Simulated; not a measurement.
# EuH5, r2SCAN: a self-consistent calculation at fixed positions

Program: an electronic-structure code (development build), plane waves with its own PAW datasets. The system is an isolated atom, molecule or cluster in a periodic box.

## Input

Lengths are in Å, energies in eV and positions fractional. Keys for the starting density, mixing and convergence are left out.

```yaml
crystal:
  lattice:
    - [12.353587, 0.0, 0.0]
    - [0.0, 12.353587, 0.0]
    - [0.0, 0.0, 12.353587]
  atoms:
    - { symbol: Eu, position: [0.5, 0.5, 0.5] }
    - { symbol: H, position: [0.687854122, 0.5, 0.5] }
    - { symbol: H, position: [0.406072939, 0.662686442, 0.5] }
    - { symbol: H, position: [0.406072939, 0.337313558, 0.5] }
    - { symbol: H, position: [0.5, 0.5, 0.687854122] }
    - { symbol: H, position: [0.5, 0.5, 0.312145878] }
kpoints:
  mp_grid: { grid: [1, 1, 1], shift: [0.0, 0.0, 0.0] }
magnetization:
  spin_polarized: false
scf:
  occupations: { method: gaussian, width: 0.1179 }
hamiltonian:
  pseudopotentials: { kind: paw }
  xc: r2scan
basis:
  ecutwfc: 500
```

## Result

- Free energy: -8844.6848 eV per cell, -1474.1141 eV per atom (its zero depends on the PAW datasets)
- Energy extrapolated to zero smearing: -8844.6437 eV per cell
- Valence electrons: 22
- k-points at the start of the run: 1 (the crystal's symmetry wasn't imposed)
- Spin: not polarised

Electrons near each atom are the smooth valence density's integral over a sphere (radii in Å: Eu 1.40, H 0.66). The spheres may overlap, only waves up to 11 Å⁻¹ are summed, and the values aren't ionic charges.

| Atom | Electrons |
|---|---|
| Eu 1 | 14.50 |
| H 2 | 0.55 |
| H 3 | 0.55 |
| H 4 | 0.55 |
| H 5 | 0.53 |
| H 6 | 0.53 |

Long-wave Fourier components of the smooth valence density, as its integral over the cell times exp(-iG·r), in electrons:

| h k l | d, Å | Re | Im |
|---|---|---|---|
| 0 0 1 | 12.354 | -19.8 | 0.00 |
| 0 1 0 | 12.354 | -20.1 | 0.00 |
| 1 0 0 | 12.354 | -20.1 | -0.23 |
| 0 1 1 | 8.735 | 18.1 | 0.01 |
| 0 1 -1 | 8.735 | 18.1 | -0.01 |
| 1 0 1 | 8.735 | 18.1 | 0.22 |
| 1 0 -1 | 8.735 | 18.0 | 0.23 |
| 1 1 0 | 8.735 | 18.5 | -0.39 |
| 1 -1 0 | 8.735 | 18.5 | -0.39 |
| 1 1 1 | 7.132 | -16.6 | 0.38 |
| 1 1 -1 | 7.132 | -16.6 | 0.38 |
| 1 -1 1 | 7.132 | -16.6 | 0.38 |
| 1 -1 -1 | 7.132 | -16.6 | 0.38 |
| 0 0 2 | 6.177 | 15.7 | -0.01 |

This state isn't known to be the ground state.
